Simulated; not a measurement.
# Sr2TeO6B2, a composed functional: a self-consistent calculation at fixed positions

Program: an electronic-structure code (development build), plane waves with its own PAW datasets. The cell is a crystal's, with a point defect. It was generated, and needn't be a real material.

## Input

Lengths are in Å, energies in eV and positions fractional. Keys for the starting density, mixing and convergence are left out.

```yaml
crystal:
  lattice:
    - [-0.013529, 5.42832, -0.077173]
    - [4.734107, -2.726023, -0.004094]
    - [3.11285, 0.072417, -5.552999]
  atoms:
    - { symbol: Sr, position: [0.285963, 0.582585, 0.180602] }
    - { symbol: Sr, position: [0.713769, 0.41698, 0.819486] }
    - { symbol: Te, position: [0.495172, 0.007468, 0.49807] }
    - { symbol: O, position: [0.741649, 0.956404, 0.765304] }
    - { symbol: O, position: [0.794302, 0.055346, 0.235295] }
    - { symbol: O, position: [0.251335, 0.041616, 0.234898] }
    - { symbol: O, position: [0.200473, 0.946174, 0.770895] }
    - { symbol: O, position: [0.229272, 0.44587, 0.675456] }
    - { symbol: O, position: [0.77736, 0.552068, 0.333823] }
    - { symbol: B, position: [0.075837, 0.129303, 0.732557] }
    - { symbol: B, position: [0.936837, 0.858211, 0.262447] }
kpoints:
  mp_grid: { grid: [4, 5, 3], shift: [0.5, 0.5, 0.5] }
magnetization:
  spin_polarized: false
scf:
  occupations: { method: methfessel_paxton, width: 0.0247 }
  lower_state_search: "off"
hamiltonian:
  pseudopotentials: { kind: paw }
  xc:
    exchange: { pbe: { weight: 1.0, kappa: 1.155, mu: 0.2176 } }
    correlation: pbe
total_charge: -1
basis:
  ecutwfc: 420
```

## Result

- Free energy: -17792.9229 eV per cell, -1617.5384 eV per atom (its zero depends on the PAW datasets)
- Energy extrapolated to zero smearing: -17792.9228 eV per cell
- Valence electrons: 79
- k-points at the start of the run: 30
- Spin: not polarised

Electrons near each atom are the smooth valence density's integral over a sphere (radii in Å: Sr 1.40, Te 1.40, O 0.95, B 1.15). The spheres may overlap, only waves up to 11 Å⁻¹ are summed, and the values aren't ionic charges.

| Atom | Electrons |
|---|---|
| Sr 1 | 8.10 |
| Sr 2 | 8.10 |
| Te 3 | 14.42 |
| O 4 | 5.78 |
| O 5 | 5.77 |
| O 6 | 5.85 |
| O 7 | 5.88 |
| O 8 | 5.89 |
| O 9 | 5.97 |
| B 10 | 4.87 |
| B 11 | 4.99 |

Long-wave Fourier components of the smooth valence density, as its integral over the cell times exp(-iG·r), in electrons:

| h k l | d, Å | Re | Im |
|---|---|---|---|
| 0 0 1 | 5.523 | -10.3 | -0.04 |
| 1 -1 0 | 4.565 | -8.58 | -1.21 |
| 0 1 1 | 4.549 | -4.68 | 0.43 |
| 1 0 0 | 4.488 | -7.24 | -0.52 |
| 1 0 1 | 4.132 | 8.80 | -0.18 |
| 0 1 0 | 4.102 | 13.1 | -0.54 |
| 1 -1 -1 | 4.057 | 8.49 | 0.42 |
| 1 -1 1 | 3.150 | 7.40 | 1.32 |
| 0 1 2 | 3.119 | 0.74 | -0.13 |
| 1 0 -1 | 3.067 | 7.95 | 0.14 |
| 0 0 2 | 2.761 | -20.0 | 0.75 |
| 1 0 2 | 2.741 | -25.3 | 0.11 |
| 1 -2 -1 | 2.731 | 13.1 | 0.38 |
| 1 1 1 | 2.720 | 12.4 | -0.07 |

This state isn't known to be the ground state.
